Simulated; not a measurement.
# HGeGaY, PBE: a self-consistent calculation at fixed positions

Program: an electronic-structure code (development build), plane waves with its own PAW datasets. The cell is disordered. It was generated, and needn't be a real material.

## Input

Lengths are in Å, energies in eV and positions fractional. Keys for the starting density, mixing and convergence are left out.

```yaml
crystal:
  lattice:
    - [4.5547, -0.11963, -0.525718]
    - [-1.081686, 3.694509, -0.092661]
    - [0.974697, -0.342844, 4.508822]
  atoms:
    - { symbol: H, position: [0.75131, 0.014561, 0.87952] }
    - { symbol: Ge, position: [0.954016, 0.57466, 0.130316] }
    - { symbol: Ga, position: [0.085443, 0.384589, 0.626736] }
    - { symbol: "Y", position: [0.519799, 0.979664, 0.378691] }
kpoints:
  mp_grid: { grid: [4, 5, 4], shift: [0.5, 0.0, 0.5] }
magnetization:
  spin_polarized: false
scf:
  occupations: { method: fermi_dirac }
  lower_state_search: "off"
hamiltonian:
  pseudopotentials: { kind: paw }
  xc: pbe
basis:
  ecutwfc: 420
```

## Result

- Free energy: -11941.8568 eV per cell, -2985.4642 eV per atom (its zero depends on the PAW datasets)
- Energy extrapolated to zero smearing: -11941.8081 eV per cell
- Valence electrons: 39
- k-points at the start of the run: 40
- Spin: not polarised

Electrons near each atom are the smooth valence density's integral over a sphere (radii in Å: H 0.66, Ge 1.40, Ga 1.40, Y 1.40). The spheres may overlap, only waves up to 11 Å⁻¹ are summed, and the values aren't ionic charges.

| Atom | Electrons |
|---|---|
| H 1 | 0.57 |
| Ge 2 | 12.96 |
| Ga 3 | 12.10 |
| Y 4 | 8.96 |

Long-wave Fourier components of the smooth valence density, as its integral over the cell times exp(-iG·r), in electrons:

| h k l | d, Å | Re | Im |
|---|---|---|---|
| 0 0 1 | 4.563 | -4.54 | -5.49 |
| 1 0 0 | 4.367 | 12.9 | -0.45 |
| 0 1 0 | 3.640 | -10.0 | -1.00 |
| 1 -1 0 | 3.309 | -15.9 | 4.26 |
| 1 0 1 | 3.248 | 10.6 | 8.02 |
| 1 0 -1 | 3.070 | -0.68 | 2.77 |
| 0 1 -1 | 3.046 | -12.5 | 8.48 |
| 1 -1 1 | 2.912 | -9.75 | -4.36 |
| 0 1 1 | 2.680 | 3.54 | 4.94 |
| 1 -1 -1 | 2.494 | 9.83 | -15.3 |
| 1 1 0 | 2.466 | -20.1 | 0.62 |
| 0 0 2 | 2.282 | -0.49 | -11.3 |
| 1 1 -1 | 2.222 | 0.76 | -0.46 |
| 2 0 0 | 2.183 | 12.7 | -3.13 |

This state isn't known to be the ground state.
